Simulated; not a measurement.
# F6AsK, PBE: a self-consistent calculation at fixed positions

Program: an electronic-structure code (development build), plane waves with its own PAW datasets. The cell is strained, with displaced atoms. It was generated, and needn't be a real material.

## Input

Lengths are in Å, energies in eV and positions fractional. Keys for the starting density, mixing and convergence are left out.

```yaml
crystal:
  lattice:
    - [3.663382, 2.103569, 2.451777]
    - [-3.719452, 2.152992, 2.493749]
    - [0.014766, -4.262498, 2.477988]
  atoms:
    - { symbol: F, position: [0.268474, 0.265342, 0.92279] }
    - { symbol: F, position: [0.916704, 0.273696, 0.264068] }
    - { symbol: F, position: [0.275277, 0.919637, 0.26951] }
    - { symbol: F, position: [0.729936, 0.735378, 0.082253] }
    - { symbol: F, position: [0.085459, 0.733611, 0.733362] }
    - { symbol: F, position: [0.729023, 0.080893, 0.730598] }
    - { symbol: As, position: [0.001084, 0.000664, 0.00026] }
    - { symbol: K, position: [0.501523, 0.497968, 0.506578] }
kpoints:
  mp_grid: { grid: [4, 4, 4], shift: [0.0, 0.5, 0.0] }
magnetization:
  spin_polarized: false
scf:
  occupations: { method: fermi_dirac }
  lower_state_search: "off"
hamiltonian:
  pseudopotentials: { kind: paw }
  xc: pbe
basis:
  ecutwfc: 420
```

## Result

- Free energy: -11245.9972 eV per cell, -1405.7496 eV per atom (its zero depends on the PAW datasets)
- Energy extrapolated to zero smearing: -11245.9972 eV per cell
- Valence electrons: 66
- k-points at the start of the run: 32
- Spin: not polarised

Electrons near each atom are the smooth valence density's integral over a sphere (radii in Å: F 0.96, As 1.40, K 1.40). The spheres may overlap, only waves up to 11 Å⁻¹ are summed, and the values aren't ionic charges.

| Atom | Electrons |
|---|---|
| F 1 | 6.68 |
| F 2 | 6.66 |
| F 3 | 6.66 |
| F 4 | 6.67 |
| F 5 | 6.67 |
| F 6 | 6.66 |
| As 7 | 15.27 |
| K 8 | 7.81 |

Long-wave Fourier components of the smooth valence density, as its integral over the cell times exp(-iG·r), in electrons:

| h k l | d, Å | Re | Im |
|---|---|---|---|
| 0 1 0 | 4.882 | 13.7 | -0.12 |
| 0 0 1 | 4.847 | 13.7 | 0.07 |
| 1 0 0 | 4.803 | 12.9 | -0.07 |
| 0 1 -1 | 3.711 | 15.0 | -0.16 |
| 1 -1 0 | 3.691 | 14.1 | -0.10 |
| 1 0 -1 | 3.669 | 14.7 | -0.06 |
| 0 1 1 | 3.220 | 13.1 | -0.14 |
| 1 1 0 | 3.207 | 12.8 | -0.32 |
| 1 0 1 | 3.202 | 13.4 | -0.25 |
| 1 -1 1 | 2.941 | 15.5 | 0.51 |
| 1 1 -1 | 2.933 | 15.3 | -0.96 |
| 1 -1 -1 | 2.933 | 15.2 | -0.06 |
| 1 1 1 | 2.474 | -23.4 | 0.51 |
| 0 2 0 | 2.441 | -1.10 | 0.48 |

This state isn't known to be the ground state.
